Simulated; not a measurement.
# Os8Lu4Si8, a composed functional: a self-consistent calculation at fixed positions

Program: an electronic-structure code (development build), plane waves with its own PAW datasets. The cell is strained, with displaced atoms. It was generated, and needn't be a real material.

## Input

Lengths are in Å, energies in eV and positions fractional. Keys for the starting density, mixing and convergence are left out.

```yaml
crystal:
  lattice:
    - [1.875022, 6.344672, 5.426074]
    - [6.238546, -1.752531, 4.694276]
    - [2.299952, 1.658256, -5.019425]
  atoms:
    - { symbol: Os, position: [0.394078, 0.419285, 0.302774] }
    - { symbol: Os, position: [0.38484, 0.933442, 0.830852] }
    - { symbol: Os, position: [0.883921, 0.173487, 0.58199] }
    - { symbol: Os, position: [0.876366, 0.683069, 0.060436] }
    - { symbol: Os, position: [0.130743, 0.290526, 0.919021] }
    - { symbol: Os, position: [0.120743, 0.805253, 0.467939] }
    - { symbol: Os, position: [0.632881, 0.061324, 0.189639] }
    - { symbol: Os, position: [0.630951, 0.556935, 0.689187] }
    - { symbol: Lu, position: [0.985243, 0.998755, 0.00767] }
    - { symbol: Lu, position: [0.998639, 0.51401, 0.503194] }
    - { symbol: Lu, position: [0.50611, 0.243302, 0.766236] }
    - { symbol: Lu, position: [0.508411, 0.745056, 0.259107] }
    - { symbol: Si, position: [0.185358, 0.094041, 0.540252] }
    - { symbol: Si, position: [0.196483, 0.585829, 0.025117] }
    - { symbol: Si, position: [0.681838, 0.361526, 0.300281] }
    - { symbol: Si, position: [0.668693, 0.862823, 0.782746] }
    - { symbol: Si, position: [0.297059, 0.163435, 0.228627] }
    - { symbol: Si, position: [0.32335, 0.640618, 0.723668] }
    - { symbol: Si, position: [0.822967, 0.405043, 0.992486] }
    - { symbol: Si, position: [0.813737, 0.910214, 0.474194] }
kpoints:
  mp_grid: { grid: [3, 3, 4], shift: [0.5, 0.5, 0.5] }
magnetization:
  spin_polarized: false
scf:
  occupations: { method: cold, width: 0.0923 }
  lower_state_search: "off"
hamiltonian:
  pseudopotentials: { kind: paw }
  xc: { exchange: r2scan, correlation: pbe }
basis:
  ecutwfc: 500
```

## Result

- Free energy: -155251.9152 eV per cell, -7762.5958 eV per atom (its zero depends on the PAW datasets)
- Energy extrapolated to zero smearing: -155251.9148 eV per cell
- Valence electrons: 260
- k-points at the start of the run: 18
- Spin: not polarised

Electrons near each atom are the smooth valence density's integral over a sphere (radii in Å: Os 1.40, Lu 1.40, Si 1.40). The spheres may overlap, only waves up to 11 Å⁻¹ are summed, and the values aren't ionic charges.

| Atom | Electrons |
|---|---|
| Os 1 | 15.14 |
| Os 2 | 15.09 |
| Os 3 | 15.10 |
| Os 4 | 15.01 |
| Os 5 | 15.18 |
| Os 6 | 15.08 |
| Os 7 | 15.12 |
| Os 8 | 15.08 |
| Lu 9 | 22.76 |
| Lu 10 | 22.78 |
| Lu 11 | 22.79 |
| Lu 12 | 22.77 |
| Si 13 | 4.05 |
| Si 14 | 3.80 |
| Si 15 | 4.09 |
| Si 16 | 4.06 |
| Si 17 | 4.02 |
| Si 18 | 4.03 |
| Si 19 | 3.96 |
| Si 20 | 4.25 |

Long-wave Fourier components of the smooth valence density, as its integral over the cell times exp(-iG·r), in electrons:

| h k l | d, Å | Re | Im |
|---|---|---|---|
| 1 0 0 | 7.798 | -0.64 | 6.20 |
| 0 1 0 | 7.270 | 2.44 | 0.17 |
| 1 1 0 | 6.525 | -0.29 | 3.99 |
| 0 0 1 | 5.482 | 2.15 | 3.86 |
| 1 1 -1 | 5.034 | -18.1 | -0.28 |
| 1 0 -1 | 4.892 | -6.31 | -2.41 |
| 0 1 -1 | 4.832 | 1.89 | -7.50 |
| 1 -1 0 | 4.601 | 3.93 | -1.82 |
| 1 0 1 | 4.164 | -0.83 | 4.68 |
| 2 1 0 | 4.051 | -0.21 | 5.18 |
| 0 1 1 | 4.030 | 68.2 | -3.62 |
| 2 0 0 | 3.899 | 70.7 | -0.14 |
| 1 2 0 | 3.824 | 65.2 | -0.02 |
| 2 1 -1 | 3.808 | -0.90 | -3.36 |

This state isn't known to be the ground state.
